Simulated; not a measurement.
# Dy2Ni6Si4, r2SCAN: a self-consistent calculation at fixed positions

Program: an electronic-structure code (development build), plane waves with its own PAW datasets. The cell is a known structure type with other elements put in, then strained and with its atoms displaced. It was generated, and needn't be a real material.

## Input

Lengths are in Å, energies in eV and positions fractional. Keys for the starting density, mixing and convergence are left out.

```yaml
crystal:
  lattice:
    - [-0.033578, -0.034787, 5.500051]
    - [3.471444, -4.7784, 2.758729]
    - [3.469268, 4.752022, -2.80179]
  atoms:
    - { symbol: Dy, position: [0.915484, 0.732668, 0.24968] }
    - { symbol: Dy, position: [0.0365, 0.198677, 0.716795] }
    - { symbol: Ni, position: [0.071868, 0.255742, 0.267706] }
    - { symbol: Ni, position: [0.475718, 0.222456, 0.171075] }
    - { symbol: Ni, position: [0.012972, 0.704387, 0.713896] }
    - { symbol: Ni, position: [0.47089, 0.806845, 0.798482] }
    - { symbol: Ni, position: [0.467525, 0.063632, 0.537796] }
    - { symbol: Ni, position: [0.528137, 0.508812, 0.015247] }
    - { symbol: Si, position: [0.305902, 0.938707, 0.077444] }
    - { symbol: Si, position: [0.579364, 0.578039, 0.428298] }
    - { symbol: Si, position: [0.748548, 0.076422, 0.925176] }
    - { symbol: Si, position: [0.35757, 0.417506, 0.590775] }
kpoints:
  mp_grid: { grid: [4, 3, 3], shift: [0.5, 0.0, 0.5] }
magnetization:
  spin_polarized: false
scf:
  occupations: { method: fermi_dirac, width: 0.0156 }
  lower_state_search: standard
hamiltonian:
  pseudopotentials: { kind: paw }
  xc: r2scan
basis:
  ecutwfc: 500
```

## Result

- Free energy: -58859.4121 eV per cell, -4904.9510 eV per atom (its zero depends on the PAW datasets)
- Energy extrapolated to zero smearing: -58859.3858 eV per cell
- Valence electrons: 164
- k-points at the start of the run: 18
- Spin: not polarised

Electrons near each atom are the smooth valence density's integral over a sphere (radii in Å: Dy 1.40, Ni 1.38, Si 1.40). The spheres may overlap, only waves up to 11 Å⁻¹ are summed, and the values aren't ionic charges.

| Atom | Electrons |
|---|---|
| Dy 1 | 17.90 |
| Dy 2 | 17.87 |
| Ni 3 | 18.23 |
| Ni 4 | 18.07 |
| Ni 5 | 17.90 |
| Ni 6 | 18.09 |
| Ni 7 | 18.09 |
| Ni 8 | 17.85 |
| Si 9 | 4.26 |
| Si 10 | 3.39 |
| Si 11 | 3.69 |
| Si 12 | 4.20 |

Long-wave Fourier components of the smooth valence density, as its integral over the cell times exp(-iG·r), in electrons:

| h k l | d, Å | Re | Im |
|---|---|---|---|
| 0 1 0 | 5.624 | 5.82 | -6.55 |
| 0 0 1 | 5.583 | 4.27 | 3.11 |
| 1 1 -1 | 4.785 | 5.94 | -15.5 |
| 0 1 -1 | 4.747 | 4.79 | -5.32 |
| 1 0 0 | 4.733 | -7.50 | -10.2 |
| 1 0 -1 | 4.337 | -25.2 | 6.43 |
| 1 1 0 | 4.285 | -23.6 | -2.56 |
| 0 1 1 | 3.470 | -44.1 | 14.1 |
| 1 1 -2 | 3.210 | -1.07 | -1.95 |
| 1 2 -1 | 3.204 | -6.16 | 0.95 |
| 1 -1 0 | 3.193 | 8.79 | -12.2 |
| 1 0 1 | 3.158 | -11.4 | 5.05 |
| 0 2 -1 | 2.888 | -0.73 | 4.29 |
| 0 1 -2 | 2.871 | 11.2 | -4.70 |

This state isn't known to be the ground state.
